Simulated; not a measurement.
# Br4Ag4, RPBE: a self-consistent calculation at fixed positions

Program: an electronic-structure code (development build), plane waves with its own PAW datasets. The cell is strained, with displaced atoms. It was generated, and needn't be a real material.

## Input

Lengths are in Å, energies in eV and positions fractional. Keys for the starting density, mixing and convergence are left out.

```yaml
crystal:
  lattice:
    - [-2.899969, 0.027108, 2.887621]
    - [2.921446, -5.744557, 2.854882]
    - [2.890533, 5.767859, 2.9324]
  atoms:
    - { symbol: Br, position: [0.086738, 0.277931, 0.769019] }
    - { symbol: Br, position: [0.950131, 0.734791, 0.2702] }
    - { symbol: Br, position: [0.484855, 0.257285, 0.280219] }
    - { symbol: Br, position: [0.494636, 0.74236, 0.744326] }
    - { symbol: Ag, position: [0.976524, 0.993023, 0.984675] }
    - { symbol: Ag, position: [0.957751, 0.467033, 0.464055] }
    - { symbol: Ag, position: [0.530158, 0.05871, 0.51522] }
    - { symbol: Ag, position: [0.472693, 0.457287, 0.96518] }
kpoints:
  mp_grid: { grid: [5, 3, 3], shift: [0.5, 0.5, 0.0] }
magnetization:
  spin_polarized: false
scf:
  occupations: { method: fermi_dirac }
  lower_state_search: "off"
hamiltonian:
  pseudopotentials: { kind: paw }
  xc: rpbe
basis:
  ecutwfc: 420
```

## Result

- Free energy: -41553.0529 eV per cell, -5194.1316 eV per atom (its zero depends on the PAW datasets)
- Energy extrapolated to zero smearing: -41553.0528 eV per cell
- Valence electrons: 104
- k-points at the start of the run: 23
- Spin: not polarised

Electrons near each atom are the smooth valence density's integral over a sphere (radii in Å: Br 1.40, Ag 1.40). The spheres may overlap, only waves up to 11 Å⁻¹ are summed, and the values aren't ionic charges.

| Atom | Electrons |
|---|---|
| Br 1 | 6.39 |
| Br 2 | 6.07 |
| Br 3 | 6.22 |
| Br 4 | 6.07 |
| Ag 5 | 17.82 |
| Ag 6 | 18.00 |
| Ag 7 | 17.95 |
| Ag 8 | 18.14 |

Long-wave Fourier components of the smooth valence density, as its integral over the cell times exp(-iG·r), in electrons:

| h k l | d, Å | Re | Im |
|---|---|---|---|
| 0 0 1 | 6.698 | -1.36 | 3.28 |
| 0 1 0 | 6.662 | -2.32 | -13.4 |
| 0 1 -1 | 5.756 | 0.71 | 2.45 |
| 0 1 1 | 4.101 | 1.80 | 7.37 |
| 1 0 0 | 4.092 | -1.02 | 4.94 |
| 1 -1 0 | 3.504 | 2.76 | -3.34 |
| 1 0 1 | 3.499 | 5.26 | -13.2 |
| 1 0 -1 | 3.486 | -2.06 | -0.33 |
| 0 1 -2 | 3.483 | 0.00 | 1.14 |
| 1 1 0 | 3.470 | -1.66 | 10.2 |
| 0 2 -1 | 3.468 | 4.40 | 10.0 |
| 1 -1 1 | 3.356 | 40.1 | 10.8 |
| 0 0 2 | 3.349 | 37.9 | 14.5 |
| 0 2 0 | 3.331 | 34.2 | 4.98 |

This state isn't known to be the ground state.
